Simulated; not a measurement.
# Li4Si2O6LuH2, PBEsol: a self-consistent calculation at fixed positions

Program: an electronic-structure code (development build), plane waves with its own PAW datasets. The cell is a stack of two films. It was generated, and needn't be a real material.

## Input

Lengths are in Å, energies in eV and positions fractional. Keys for the starting density, mixing and convergence are left out.

```yaml
crystal:
  lattice:
    - [3.896592, 0.043805, 0.061932]
    - [0.055734, 5.183934, 0.015913]
    - [0.116079, 0.023442, 8.061186]
  atoms:
    - { symbol: Li, position: [0.493458, 0.644025, 0.601893] }
    - { symbol: Li, position: [0.981667, 0.945729, 0.109207] }
    - { symbol: Li, position: [0.478442, 0.639444, 0.124023] }
    - { symbol: Li, position: [0.002273, 0.927915, 0.59998] }
    - { symbol: Si, position: [0.986717, 0.436006, 0.348806] }
    - { symbol: Si, position: [0.508331, 0.130439, 0.319899] }
    - { symbol: O, position: [0.131062, 0.589158, 0.561752] }
    - { symbol: O, position: [0.56193, 0.978399, 0.152374] }
    - { symbol: O, position: [0.10021, 0.578303, 0.142922] }
    - { symbol: O, position: [0.575422, 0.956226, 0.559791] }
    - { symbol: O, position: [0.634403, 0.424044, 0.357196] }
    - { symbol: O, position: [0.117903, 0.136614, 0.348386] }
    - { symbol: Lu, position: [0.875019, 0.662304, 0.863948] }
    - { symbol: H, position: [0.409089, 0.913381, 0.87524] }
    - { symbol: H, position: [0.416741, 0.375589, 0.882038] }
kpoints:
  mp_grid: { grid: [5, 4, 3], shift: [0.5, 0.0, 0.5] }
magnetization:
  spin_polarized: false
scf:
  occupations: { method: methfessel_paxton, width: 0.09 }
  lower_state_search: "off"
hamiltonian:
  pseudopotentials: { kind: paw }
  xc: pbesol
basis:
  ecutwfc: 420
```

## Result

- Free energy: -20064.4658 eV per cell, -1337.6311 eV per atom (its zero depends on the PAW datasets)
- Energy extrapolated to zero smearing: -20064.4658 eV per cell
- Valence electrons: 83
- k-points at the start of the run: 31
- Spin: not polarised

Electrons near each atom are the smooth valence density's integral over a sphere (radii in Å: Li 1.40, Si 1.40, O 0.95, Lu 1.40, H 0.66). The spheres may overlap, only waves up to 11 Å⁻¹ are summed, and the values aren't ionic charges.

| Atom | Electrons |
|---|---|
| Li 1 | 5.63 |
| Li 2 | 4.12 |
| Li 3 | 5.14 |
| Li 4 | 4.17 |
| Si 5 | 7.16 |
| Si 6 | 6.99 |
| O 7 | 5.68 |
| O 8 | 5.88 |
| O 9 | 5.74 |
| O 10 | 5.62 |
| O 11 | 6.18 |
| O 12 | 6.06 |
| Lu 13 | 22.80 |
| H 14 | 0.59 |
| H 15 | 0.57 |

Long-wave Fourier components of the smooth valence density, as its integral over the cell times exp(-iG·r), in electrons:

| h k l | d, Å | Re | Im |
|---|---|---|---|
| 0 0 1 | 8.058 | 2.32 | -1.00 |
| 0 1 0 | 5.183 | -10.2 | 22.2 |
| 0 1 1 | 4.370 | -24.9 | 6.36 |
| 0 1 -1 | 4.348 | 12.9 | 20.8 |
| 0 0 2 | 4.029 | -0.63 | 8.47 |
| 1 0 0 | 3.895 | 10.7 | 10.7 |
| 1 0 1 | 3.549 | -0.85 | 17.1 |
| 1 0 -1 | 3.466 | 17.3 | -0.86 |
| 0 1 2 | 3.189 | 2.70 | -9.32 |
| 0 1 -2 | 3.173 | 0.02 | 15.4 |
| 1 1 0 | 3.147 | -20.5 | 8.02 |
| 1 -1 0 | 3.081 | -2.84 | -12.1 |
| 1 1 1 | 2.959 | -17.1 | -6.96 |
| 1 1 -1 | 2.904 | -5.97 | 16.2 |

This state isn't known to be the ground state.
